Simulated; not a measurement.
# P8Pa6, a composed functional: a self-consistent calculation at fixed positions

Program: an electronic-structure code (development build), plane waves with its own PAW datasets. The cell is strained, with displaced atoms. It was generated, and needn't be a real material.

## Input

Lengths are in Å, energies in eV and positions fractional. Keys for the starting density, mixing and convergence are left out.

```yaml
crystal:
  lattice:
    - [-4.176553, 4.143891, 4.20431]
    - [4.103876, -4.151273, 4.139015]
    - [4.301901, 4.276622, -4.211692]
  atoms:
    - { symbol: P, position: [0.17396, 0.174098, 0.175718] }
    - { symbol: P, position: [0.841927, 0.508958, 0.027956] }
    - { symbol: P, position: [0.511604, 0.018864, 0.364188] }
    - { symbol: P, position: [0.99362, 0.857224, 0.535227] }
    - { symbol: P, position: [0.37722, 0.499297, 0.033673] }
    - { symbol: P, position: [0.662297, 0.654981, 0.693343] }
    - { symbol: P, position: [0.011391, 0.343462, 0.49874] }
    - { symbol: P, position: [0.528561, 0.98029, 0.826292] }
    - { symbol: Pa, position: [0.243738, 0.614011, 0.363636] }
    - { symbol: Pa, position: [0.335464, 0.218737, 0.572468] }
    - { symbol: Pa, position: [0.738191, 0.897628, 0.176081] }
    - { symbol: Pa, position: [0.139676, 0.740547, 0.879433] }
    - { symbol: Pa, position: [0.636124, 0.375691, 0.225766] }
    - { symbol: Pa, position: [0.892527, 0.147449, 0.770068] }
kpoints:
  mp_grid: { grid: [3, 3, 3], shift: [0.0, 0.0, 0.5] }
magnetization:
  spin_polarized: false
scf:
  occupations: { method: cold, width: 0.0947 }
  lower_state_search: "off"
hamiltonian:
  pseudopotentials: { kind: paw }
  xc: { exchange: { b88: 0.54, rpbe: 0.46 }, correlation: pbe }
basis:
  ecutwfc: 420
```

## Result

- Free energy: -88191.2352 eV per cell, -6299.3739 eV per atom (its zero depends on the PAW datasets)
- Energy extrapolated to zero smearing: -88191.2332 eV per cell
- Valence electrons: 118
- k-points at the start of the run: 14
- Spin: not polarised

Electrons near each atom are the smooth valence density's integral over a sphere (radii in Å: P 1.39, Pa 1.40). The spheres may overlap, only waves up to 11 Å⁻¹ are summed, and the values aren't ionic charges.

| Atom | Electrons |
|---|---|
| P 1 | 4.76 |
| P 2 | 4.74 |
| P 3 | 4.84 |
| P 4 | 4.75 |
| P 5 | 4.85 |
| P 6 | 4.47 |
| P 7 | 4.86 |
| P 8 | 4.65 |
| Pa 9 | 9.73 |
| Pa 10 | 9.80 |
| Pa 11 | 9.80 |
| Pa 12 | 9.64 |
| Pa 13 | 9.81 |
| Pa 14 | 9.74 |

Long-wave Fourier components of the smooth valence density, as the integral over the cell of the density times exp(-iG·r), in electrons:

| h k l | d, Å | Re | Im |
|---|---|---|---|
| 0 0 1 | 6.037 | -1.47 | -5.18 |
| 1 0 -1 | 5.972 | -2.42 | -0.56 |
| 0 1 -1 | 5.929 | -2.20 | -0.22 |
| 1 0 0 | 5.921 | 1.28 | -1.15 |
| 0 1 0 | 5.869 | 0.51 | -2.48 |
| 1 -1 0 | 5.860 | -1.28 | 3.63 |
| 1 -1 1 | 4.209 | -3.27 | -1.12 |
| 1 -1 -1 | 4.201 | -3.15 | 1.06 |
| 1 1 -1 | 4.171 | 1.51 | -2.57 |
| 1 0 -2 | 3.483 | -6.79 | -18.3 |
| 0 1 -2 | 3.477 | 4.32 | 3.67 |
| 1 1 -2 | 3.454 | -3.30 | -9.36 |
| 1 0 1 | 3.453 | 4.20 | 15.8 |
| 0 1 1 | 3.440 | -0.39 | 12.6 |

This state isn't known to be the ground state.
